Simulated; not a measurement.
# LaCo2B2, PBEsol: a self-consistent calculation at fixed positions

Program: an electronic-structure code (development build), plane waves with its own PAW datasets. The cell is strained, with displaced atoms. It was generated, and needn't be a real material.

## Input

Lengths are in Å, energies in eV and positions fractional. Keys for the starting density, mixing and convergence are left out.

```yaml
crystal:
  lattice:
    - [0.011937, 3.616525, 0.045118]
    - [3.618999, 0.011937, -0.00778]
    - [1.826458, 1.750499, -5.094581]
  atoms:
    - { symbol: La, position: [0.994751, 0.988433, 0.007569] }
    - { symbol: Co, position: [0.742682, 0.232139, 0.501577], spin: 3, spin_axis: [-0.61985, -0.5385, 0.57079] }
    - { symbol: Co, position: [0.251102, 0.756709, 0.493363], spin: 3, spin_axis: [-0.30285, -0.95264, -0.02766] }
    - { symbol: B, position: [0.374308, 0.379666, 0.255047] }
    - { symbol: B, position: [0.620984, 0.633311, 0.754574] }
kpoints:
  mp_grid: { grid: [5, 5, 4], shift: [0.0, 0.0, 0.5] }
magnetization:
  noncollinear: true
  spin_orbit: false
scf:
  occupations: { method: gaussian, width: 0.1194 }
hamiltonian:
  pseudopotentials: { kind: paw }
  xc: pbesol
basis:
  ecutwfc: 420
```

## Result

- Free energy: -16653.5286 eV per cell, -3330.7057 eV per atom (its zero depends on the PAW datasets)
- Energy extrapolated to zero smearing: -16653.5178 eV per cell
- Valence electrons: 51
- k-points at the start of the run: 50
- Spin: spinor wavefunctions, with every site's spin moment under 0.01 μB

Electrons near each atom are the smooth valence density's integral over a sphere (radii in Å: La 1.40, Co 1.39, B 1.15). The spheres may overlap, only waves up to 11 Å⁻¹ are summed, and the values aren't ionic charges.

| Atom | Electrons |
|---|---|
| La 1 | 8.42 |
| Co 2 | 16.95 |
| Co 3 | 16.95 |
| B 4 | 2.69 |
| B 5 | 2.63 |

Long-wave Fourier components of the smooth valence density, as its integral over the cell times exp(-iG·r), in electrons:

| h k l | d, Å | Re | Im |
|---|---|---|---|
| 0 0 1 | 5.112 | -22.9 | -0.85 |
| 1 0 0 | 3.436 | 1.91 | 0.11 |
| 0 1 1 | 3.416 | 1.24 | 0.23 |
| 0 1 0 | 3.407 | 4.72 | 0.53 |
| 1 0 1 | 3.382 | 2.64 | -0.03 |
| 1 1 1 | 2.566 | -17.9 | -1.58 |
| 0 0 2 | 2.556 | 23.7 | 0.59 |
| 1 -1 0 | 2.549 | -18.0 | 0.36 |
| 1 0 -1 | 2.511 | 5.30 | 0.28 |
| 0 1 2 | 2.486 | 4.58 | -0.15 |
| 0 1 -1 | 2.476 | 1.65 | 0.25 |
| 1 0 2 | 2.450 | 4.44 | -0.19 |
| 1 1 0 | 2.307 | 23.4 | 1.40 |
| 1 -1 -1 | 2.300 | 23.6 | -0.65 |

This state isn't known to be the ground state.
